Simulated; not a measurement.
# Bi4La2Au2, PBE: a self-consistent calculation at fixed positions

Program: an electronic-structure code (development build), plane waves with its own PAW datasets. The cell is strained, with displaced atoms. It was generated, and needn't be a real material.

## Input

Lengths are in Å, energies in eV and positions fractional. Keys for the starting density, mixing and convergence are left out.

```yaml
crystal:
  lattice:
    - [4.831722, 0.032648, -0.007292]
    - [0.032648, 4.73056, -0.082114]
    - [-0.015673, -0.176485, 10.163042]
  atoms:
    - { symbol: Bi, position: [0.255677, 0.261862, 0.827812] }
    - { symbol: Bi, position: [0.741941, 0.717996, 0.182028] }
    - { symbol: La, position: [0.742272, 0.772571, 0.752209] }
    - { symbol: La, position: [0.253633, 0.271107, 0.260485] }
    - { symbol: Bi, position: [0.788912, 0.194954, 0.504134] }
    - { symbol: Bi, position: [0.255101, 0.769738, 0.504881] }
    - { symbol: Au, position: [0.747265, 0.279865, 0.008216] }
    - { symbol: Au, position: [0.227537, 0.734326, 0.985594] }
kpoints:
  mp_grid: { grid: [4, 4, 2], shift: [0.5, 0.0, 0.0] }
magnetization:
  spin_polarized: false
scf:
  occupations: { method: fermi_dirac }
  lower_state_search: "off"
hamiltonian:
  pseudopotentials: { kind: paw }
  xc: pbe
basis:
  ecutwfc: 420
```

## Result

- Free energy: -88389.5528 eV per cell, -11048.6941 eV per atom (its zero depends on the PAW datasets)
- Energy extrapolated to zero smearing: -88389.4962 eV per cell
- Valence electrons: 120
- k-points at the start of the run: 16
- Spin: not polarised

Electrons near each atom are the smooth valence density's integral over a sphere (radii in Å: Bi 1.40, La 1.40, Au 1.40). The spheres may overlap, only waves up to 11 Å⁻¹ are summed, and the values aren't ionic charges.

| Atom | Electrons |
|---|---|
| Bi 1 | 12.91 |
| Bi 2 | 12.91 |
| La 3 | 8.18 |
| La 4 | 8.18 |
| Bi 5 | 12.89 |
| Bi 6 | 12.90 |
| Au 7 | 17.82 |
| Au 8 | 17.81 |

Long-wave Fourier components of the smooth valence density, as its integral over the cell times exp(-iG·r), in electrons:

| h k l | d, Å | Re | Im |
|---|---|---|---|
| 0 0 1 | 10.158 | 20.0 | 1.13 |
| 0 0 2 | 5.079 | 26.0 | 1.95 |
| 1 0 0 | 4.831 | 2.83 | -0.18 |
| 0 1 0 | 4.728 | -2.19 | 0.60 |
| 1 0 -1 | 4.368 | -9.44 | 0.20 |
| 1 0 1 | 4.359 | 7.77 | 0.67 |
| 0 1 -1 | 4.345 | -14.6 | -3.76 |
| 0 1 1 | 4.231 | -6.02 | 2.58 |
| 0 1 -2 | 3.522 | -9.24 | -0.85 |
| 1 0 -2 | 3.505 | -14.3 | -1.28 |
| 1 0 2 | 3.496 | 23.0 | -0.57 |
| 0 1 2 | 3.402 | 12.9 | 0.15 |
| 1 1 0 | 3.402 | 16.1 | 0.36 |
| 0 0 3 | 3.386 | -9.09 | 4.53 |

This state isn't known to be the ground state.
